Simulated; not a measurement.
# Mn2Cr4O8F, r2SCAN: a self-consistent calculation at fixed positions

Program: an electronic-structure code (development build), plane waves with its own PAW datasets. The cell is a crystal's, with a point defect. It was generated, and needn't be a real material.

## Input

Lengths are in Å, energies in eV and positions fractional. Keys for the starting density, mixing and convergence are left out.

```yaml
crystal:
  lattice:
    - [-0.019199, 4.440551, 4.41031]
    - [4.416143, -0.015926, 4.407037]
    - [4.40619, 4.427324, -0.005972]
  atoms:
    - { symbol: Mn, position: [0.997338, 0.002237, 0.991867] }
    - { symbol: Mn, position: [0.258559, 0.249966, 0.247244] }
    - { symbol: Cr, position: [0.619133, 0.62154, 0.633604] }
    - { symbol: Cr, position: [0.122343, 0.620699, 0.637712] }
    - { symbol: Cr, position: [0.628719, 0.627122, 0.127497] }
    - { symbol: Cr, position: [0.627801, 0.12522, 0.624114] }
    - { symbol: O, position: [0.385918, 0.398681, 0.375338] }
    - { symbol: O, position: [0.416608, 0.860012, 0.861755] }
    - { symbol: O, position: [0.393725, 0.382345, 0.832022] }
    - { symbol: O, position: [0.861431, 0.41785, 0.867022] }
    - { symbol: O, position: [0.828455, 0.389095, 0.386492] }
    - { symbol: O, position: [0.869936, 0.855885, 0.860032] }
    - { symbol: O, position: [0.389563, 0.826911, 0.395414] }
    - { symbol: O, position: [0.851123, 0.871193, 0.421992] }
    - { symbol: F, position: [0.005066, 0.049919, 0.614171] }
kpoints:
  mp_grid: { grid: [4, 4, 4], shift: [0.0, 0.0, 0.0] }
magnetization:
  spin_polarized: false
scf:
  occupations: { method: fermi_dirac }
  lower_state_search: "off"
hamiltonian:
  pseudopotentials: { kind: paw }
  xc: r2scan
basis:
  ecutwfc: 500
```

## Result

- Free energy: -26684.3332 eV per cell, -1778.9555 eV per atom (its zero depends on the PAW datasets)
- Energy extrapolated to zero smearing: -26683.9149 eV per cell
- Valence electrons: 141
- k-points at the start of the run: 36
- Spin: not polarised

Electrons near each atom are the smooth valence density's integral over a sphere (radii in Å: Mn 1.40, Cr 1.40, O 0.95, F 0.96). The spheres may overlap, only waves up to 11 Å⁻¹ are summed, and the values aren't ionic charges.

| Atom | Electrons |
|---|---|
| Mn 1 | 14.13 |
| Mn 2 | 14.14 |
| Cr 3 | 13.41 |
| Cr 4 | 13.45 |
| Cr 5 | 13.50 |
| Cr 6 | 13.52 |
| O 7 | 5.63 |
| O 8 | 5.64 |
| O 9 | 5.67 |
| O 10 | 5.65 |
| O 11 | 5.66 |
| O 12 | 5.76 |
| O 13 | 5.65 |
| O 14 | 5.64 |
| F 15 | 6.86 |

Long-wave Fourier components of the smooth valence density, as its integral over the cell times exp(-iG·r), in electrons:

| h k l | d, Å | Re | Im |
|---|---|---|---|
| 1 0 0 | 5.123 | -2.26 | 8.18 |
| 0 1 0 | 5.118 | -2.32 | 5.54 |
| 0 0 1 | 5.103 | -11.4 | 13.4 |
| 1 1 1 | 5.093 | -11.6 | -1.06 |
| 1 0 1 | 4.442 | -3.30 | 5.57 |
| 0 1 1 | 4.421 | -4.75 | 5.74 |
| 1 1 0 | 4.412 | 6.39 | -1.47 |
| 1 -1 0 | 3.144 | 27.6 | 1.85 |
| 0 1 -1 | 3.131 | 16.9 | -2.23 |
| 2 1 1 | 3.129 | 19.7 | 2.94 |
| 1 0 -1 | 3.126 | 18.0 | -5.32 |
| 1 1 2 | 3.123 | 20.9 | -5.20 |
| 1 2 1 | 3.119 | 21.4 | 4.74 |
| 2 0 1 | 2.681 | 19.1 | 26.6 |

This state isn't known to be the ground state.
